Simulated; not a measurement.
# SrBi2O6C, r2SCAN: a self-consistent calculation at fixed positions

Program: an electronic-structure code (development build), plane waves with its own PAW datasets. The cell is a crystal's, with a point defect. It was generated, and needn't be a real material.

## Input

Lengths are in Å, energies in eV and positions fractional. Keys for the starting density, mixing and convergence are left out.

```yaml
crystal:
  lattice:
    - [2.885861, 4.95781, 0.032029]
    - [-2.810313, 4.914193, 0.036102]
    - [-0.003925, 0.037911, 5.473492]
  atoms:
    - { symbol: Sr, position: [0.068627, 0.960868, 0.061753] }
    - { symbol: Bi, position: [0.327621, 0.318187, 0.48158] }
    - { symbol: Bi, position: [0.706923, 0.625529, 0.527256] }
    - { symbol: O, position: [0.61734, 0.394305, 0.275928] }
    - { symbol: O, position: [0.014261, 0.62242, 0.293131] }
    - { symbol: O, position: [0.338688, 0.040482, 0.270134] }
    - { symbol: O, position: [0.050912, 0.339268, 0.766707] }
    - { symbol: O, position: [0.331475, 0.657658, 0.714274] }
    - { symbol: O, position: [0.600304, 0.017802, 0.69427] }
    - { symbol: C, position: [0.642728, 0.705112, 0.007508] }
kpoints:
  mp_grid: { grid: [4, 4, 4], shift: [0.5, 0.0, 0.5] }
magnetization:
  spin_polarized: false
scf:
  occupations: { method: fermi_dirac, width: 0.0367 }
  lower_state_search: "off"
hamiltonian:
  pseudopotentials: { kind: paw }
  xc: r2scan
total_charge: -2
basis:
  ecutwfc: 500
```

## Result

- Free energy: -32012.0141 eV per cell, -3201.2014 eV per atom (its zero depends on the PAW datasets)
- Energy extrapolated to zero smearing: -32012.0036 eV per cell
- Valence electrons: 82
- k-points at the start of the run: 32
- Spin: not polarised

Electrons near each atom are the smooth valence density's integral over a sphere (radii in Å: Sr 1.40, Bi 1.40, O 0.95, C 1.06). The spheres may overlap, only waves up to 11 Å⁻¹ are summed, and the values aren't ionic charges.

| Atom | Electrons |
|---|---|
| Sr 1 | 8.23 |
| Bi 2 | 13.44 |
| Bi 3 | 13.06 |
| O 4 | 5.70 |
| O 5 | 5.79 |
| O 6 | 5.82 |
| O 7 | 5.68 |
| O 8 | 5.64 |
| O 9 | 5.74 |
| C 10 | 3.09 |

Long-wave Fourier components of the smooth valence density, as its integral over the cell times exp(-iG·r), in electrons:

| h k l | d, Å | Re | Im |
|---|---|---|---|
| 0 0 1 | 5.473 | -18.8 | -2.38 |
| 1 0 0 | 4.966 | -7.31 | -4.41 |
| 1 1 0 | 4.935 | -12.2 | -4.24 |
| 0 1 0 | 4.901 | -10.1 | 1.01 |
| 1 1 1 | 3.691 | 15.5 | -7.35 |
| 1 0 1 | 3.688 | 10.5 | -2.83 |
| 1 0 -1 | 3.668 | 13.5 | 0.80 |
| 0 1 1 | 3.666 | 12.6 | 3.31 |
| 1 1 -1 | 3.640 | 12.8 | -1.78 |
| 0 1 -1 | 3.636 | 16.0 | 5.00 |
| 2 1 0 | 2.868 | 8.55 | -1.82 |
| 1 -1 0 | 2.848 | 8.34 | -7.03 |
| 1 2 0 | 2.830 | 6.82 | 5.31 |
| 0 0 2 | 2.736 | -4.53 | -2.96 |

This state isn't known to be the ground state.
